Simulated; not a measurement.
# Cd8Y4, r2SCAN: a self-consistent calculation at fixed positions

Program: an electronic-structure code (development build), plane waves with its own PAW datasets. The cell is strained, with displaced atoms. It was generated, and needn't be a real material.

## Input

Lengths are in Å, energies in eV and positions fractional. Keys for the starting density, mixing and convergence are left out.

```yaml
crystal:
  lattice:
    - [2.730426, 4.513187, -3.793711]
    - [-2.42278, 4.196076, 3.625255]
    - [4.870966, 0.038128, 7.22218]
  atoms:
    - { symbol: Cd, position: [0.450411, 0.219942, 0.858193] }
    - { symbol: Cd, position: [0.216112, 0.470696, 0.1354] }
    - { symbol: Cd, position: [0.945802, 0.687498, 0.36931] }
    - { symbol: Cd, position: [0.707957, 0.967189, 0.621529] }
    - { symbol: Cd, position: [0.300923, 0.065326, 0.342202] }
    - { symbol: Cd, position: [0.071482, 0.303835, 0.649169] }
    - { symbol: Cd, position: [0.82385, 0.535141, 0.873423] }
    - { symbol: Cd, position: [0.516885, 0.779494, 0.107559] }
    - { symbol: "Y", position: [0.990016, 0.033225, 0.014208] }
    - { symbol: "Y", position: [0.536191, 0.494807, 0.517922] }
    - { symbol: "Y", position: [0.221964, 0.752664, 0.730674] }
    - { symbol: "Y", position: [0.751387, 0.298418, 0.228589] }
kpoints:
  mp_grid: { grid: [3, 3, 3], shift: [0.0, 0.5, 0.0] }
magnetization:
  spin_polarized: false
scf:
  occupations: { method: fermi_dirac, width: 0.061 }
  lower_state_search: "off"
hamiltonian:
  pseudopotentials: { kind: paw }
  xc: r2scan
basis:
  ecutwfc: 500
```

## Result

- Free energy: -81587.3840 eV per cell, -6798.9487 eV per atom (its zero depends on the PAW datasets)
- Energy extrapolated to zero smearing: -81587.3328 eV per cell
- Valence electrons: 204
- k-points at the start of the run: 14
- Spin: not polarised

Electrons near each atom are the smooth valence density's integral over a sphere (radii in Å: Cd 1.40, Y 1.40). The spheres may overlap, only waves up to 11 Å⁻¹ are summed, and the values aren't ionic charges.

| Atom | Electrons |
|---|---|
| Cd 1 | 18.82 |
| Cd 2 | 18.88 |
| Cd 3 | 18.79 |
| Cd 4 | 18.75 |
| Cd 5 | 18.80 |
| Cd 6 | 18.85 |
| Cd 7 | 18.83 |
| Cd 8 | 18.80 |
| Y 9 | 8.73 |
| Y 10 | 8.71 |
| Y 11 | 8.69 |
| Y 12 | 8.73 |

Long-wave Fourier components of the smooth valence density, as the integral over the cell of the density times exp(-iG·r), in electrons:

| h k l | d, Å | Re | Im |
|---|---|---|---|
| 0 0 1 | 8.117 | 4.39 | 1.06 |
| 1 0 0 | 6.294 | 1.53 | -3.91 |
| 0 1 0 | 5.813 | -9.87 | -4.84 |
| 1 0 -1 | 5.698 | 3.49 | -6.70 |
| 0 1 1 | 5.497 | 3.71 | 0.49 |
| 1 0 1 | 4.470 | -31.8 | -1.49 |
| 1 -1 -1 | 4.447 | 0.40 | 4.53 |
| 1 1 0 | 4.344 | -41.6 | 0.52 |
| 0 1 -1 | 4.209 | -34.9 | -0.84 |
| 1 -1 0 | 4.200 | -2.25 | -2.88 |
| 0 0 2 | 4.058 | -13.7 | -6.77 |
| 1 1 1 | 3.889 | -0.09 | -9.82 |
| 1 0 -2 | 3.871 | -0.06 | 7.99 |
| 0 1 2 | 3.865 | 4.77 | 8.64 |

This state isn't known to be the ground state.
